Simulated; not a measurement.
# O6RuN2Mo, BLYP: a self-consistent calculation at fixed positions

Program: an electronic-structure code (development build), plane waves with its own PAW datasets. The cell is a known structure type with other elements put in, at an estimated volume. It was generated, and needn't be a real material.

## Input

Lengths are in Å, energies in eV and positions fractional. Keys for the starting density, mixing and convergence are left out.

```yaml
crystal:
  lattice:
    - [0.0, 3.45360321, 3.45360321]
    - [3.45360321, 0.0, 3.45360321]
    - [3.45360321, 3.45360321, 0.0]
  atoms:
    - { symbol: O, position: [0.75, 0.25, 0.25] }
    - { symbol: O, position: [0.25, 0.75, 0.25] }
    - { symbol: O, position: [0.25, 0.75, 0.75] }
    - { symbol: O, position: [0.75, 0.25, 0.75] }
    - { symbol: O, position: [0.25, 0.25, 0.75] }
    - { symbol: O, position: [0.75, 0.75, 0.25] }
    - { symbol: Ru, position: [0.5, 0.5, 0.5] }
    - { symbol: "N", position: [0.25, 0.25, 0.25] }
    - { symbol: "N", position: [0.75, 0.75, 0.75] }
    - { symbol: Mo, position: [0.0, 0.0, 0.0] }
kpoints:
  mp_grid: { grid: [5, 5, 5], shift: [0.0, 0.0, 0.0] }
magnetization:
  spin_polarized: false
scf:
  occupations: { method: gaussian, width: 0.2746 }
  lower_state_search: "off"
hamiltonian:
  pseudopotentials: { kind: paw }
  xc: blyp
basis:
  ecutwfc: 420
```

## Result

- Free energy: -15021.4638 eV per cell, -1502.1464 eV per atom (its zero depends on the PAW datasets)
- Energy extrapolated to zero smearing: -15021.2961 eV per cell
- Valence electrons: 76
- k-points at the start of the run: 10
- Spin: not polarised

Electrons near each atom are the smooth valence density's integral over a sphere (radii in Å: O 0.95, Ru 1.40, N 1.02, Mo 1.40). The spheres may overlap, only waves up to 11 Å⁻¹ are summed, and the values aren't ionic charges.

| Atom | Electrons |
|---|---|
| O 1 | 6.04 |
| O 2 | 6.04 |
| O 3 | 6.04 |
| O 4 | 6.04 |
| O 5 | 6.04 |
| O 6 | 6.04 |
| Ru 7 | 18.86 |
| N 8 | 4.22 |
| N 9 | 4.22 |
| Mo 10 | 16.53 |

Long-wave Fourier components of the smooth valence density, as its integral over the cell times exp(-iG·r), in electrons:

| h k l | d, Å | Re | Im |
|---|---|---|---|
| 0 0 1 | 3.988 | -1.97 | 0.00 |
| 0 1 0 | 3.988 | -1.97 | 0.00 |
| 1 0 0 | 3.988 | -1.97 | 0.00 |
| 1 1 1 | 3.988 | -1.97 | 0.00 |
| 0 1 1 | 3.454 | 21.4 | 0.00 |
| 1 0 1 | 3.454 | 21.4 | 0.00 |
| 1 1 0 | 3.454 | 21.4 | 0.00 |
| 0 1 -1 | 2.442 | 11.2 | 0.00 |
| 1 0 -1 | 2.442 | 11.2 | 0.00 |
| 1 1 2 | 2.442 | 11.2 | 0.00 |
| 1 2 1 | 2.442 | 11.2 | 0.00 |
| 1 -1 0 | 2.442 | 11.2 | 0.00 |
| 2 1 1 | 2.442 | 11.2 | 0.00 |
| 0 1 2 | 2.083 | -1.47 | 0.00 |

This state isn't known to be the ground state.
